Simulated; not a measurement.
# Au2Lu2O4, PBE: a self-consistent calculation at fixed positions

Program: an electronic-structure code (development build), plane waves with its own PAW datasets. The cell is a known structure type with other elements put in, then strained and with its atoms displaced. It was generated, and needn't be a real material.

## Input

Lengths are in Å, energies in eV and positions fractional. Keys for the starting density, mixing and convergence are left out.

```yaml
crystal:
  lattice:
    - [1.645398, 2.861663, -0.019896]
    - [-1.685914, 2.885055, 0.016379]
    - [-0.138286, -0.007742, 12.71194]
  atoms:
    - { symbol: Au, position: [0.35953, 0.298538, 0.249782] }
    - { symbol: Au, position: [0.644464, 0.622688, 0.743777] }
    - { symbol: Lu, position: [0.908198, 0.03859, 0.991824] }
    - { symbol: Lu, position: [0.020206, 0.013167, 0.497257] }
    - { symbol: O, position: [0.373923, 0.239448, 0.090383] }
    - { symbol: O, position: [0.660814, 0.66582, 0.579592] }
    - { symbol: O, position: [0.371421, 0.343688, 0.414669] }
    - { symbol: O, position: [0.705549, 0.625944, 0.910721] }
kpoints:
  mp_grid: { grid: [6, 6, 2], shift: [0.5, 0.5, 0.5] }
magnetization:
  spin_polarized: false
scf:
  occupations: { method: fermi_dirac }
  lower_state_search: "off"
hamiltonian:
  pseudopotentials: { kind: paw }
  xc: pbe
basis:
  ecutwfc: 420
```

## Result

- Free energy: -58039.6764 eV per cell, -7254.9595 eV per atom (its zero depends on the PAW datasets)
- Energy extrapolated to zero smearing: -58039.6762 eV per cell
- Valence electrons: 112
- k-points at the start of the run: 36
- Spin: not polarised

Electrons near each atom are the smooth valence density's integral over a sphere (radii in Å: Au 1.40, Lu 1.40, O 0.95). The spheres may overlap, only waves up to 11 Å⁻¹ are summed, and the values aren't ionic charges.

| Atom | Electrons |
|---|---|
| Au 1 | 17.82 |
| Au 2 | 17.76 |
| Lu 3 | 23.46 |
| Lu 4 | 23.33 |
| O 5 | 5.74 |
| O 6 | 5.77 |
| O 7 | 5.76 |
| O 8 | 5.78 |

Long-wave Fourier components of the smooth valence density, as its integral over the cell times exp(-iG·r), in electrons:

| h k l | d, Å | Re | Im |
|---|---|---|---|
| 0 0 1 | 12.710 | -1.01 | 0.56 |
| 0 0 2 | 6.355 | 21.7 | 1.87 |
| 0 0 3 | 4.237 | -0.01 | 2.15 |
| 0 0 4 | 3.177 | 49.6 | 6.61 |
| 0 1 0 | 2.899 | 14.3 | -9.45 |
| 1 1 0 | 2.873 | 16.5 | -0.31 |
| 1 0 0 | 2.864 | 7.13 | 8.86 |
| 0 1 1 | 2.838 | -24.1 | -9.79 |
| 0 1 -1 | 2.816 | 27.0 | 1.50 |
| 1 0 -1 | 2.806 | 23.4 | 9.11 |
| 1 1 -1 | 2.803 | -29.6 | 2.76 |
| 1 1 1 | 2.802 | 24.6 | 13.7 |
| 1 0 1 | 2.782 | -25.7 | 13.2 |
| 0 1 2 | 2.656 | 39.1 | -3.03 |

This state isn't known to be the ground state.
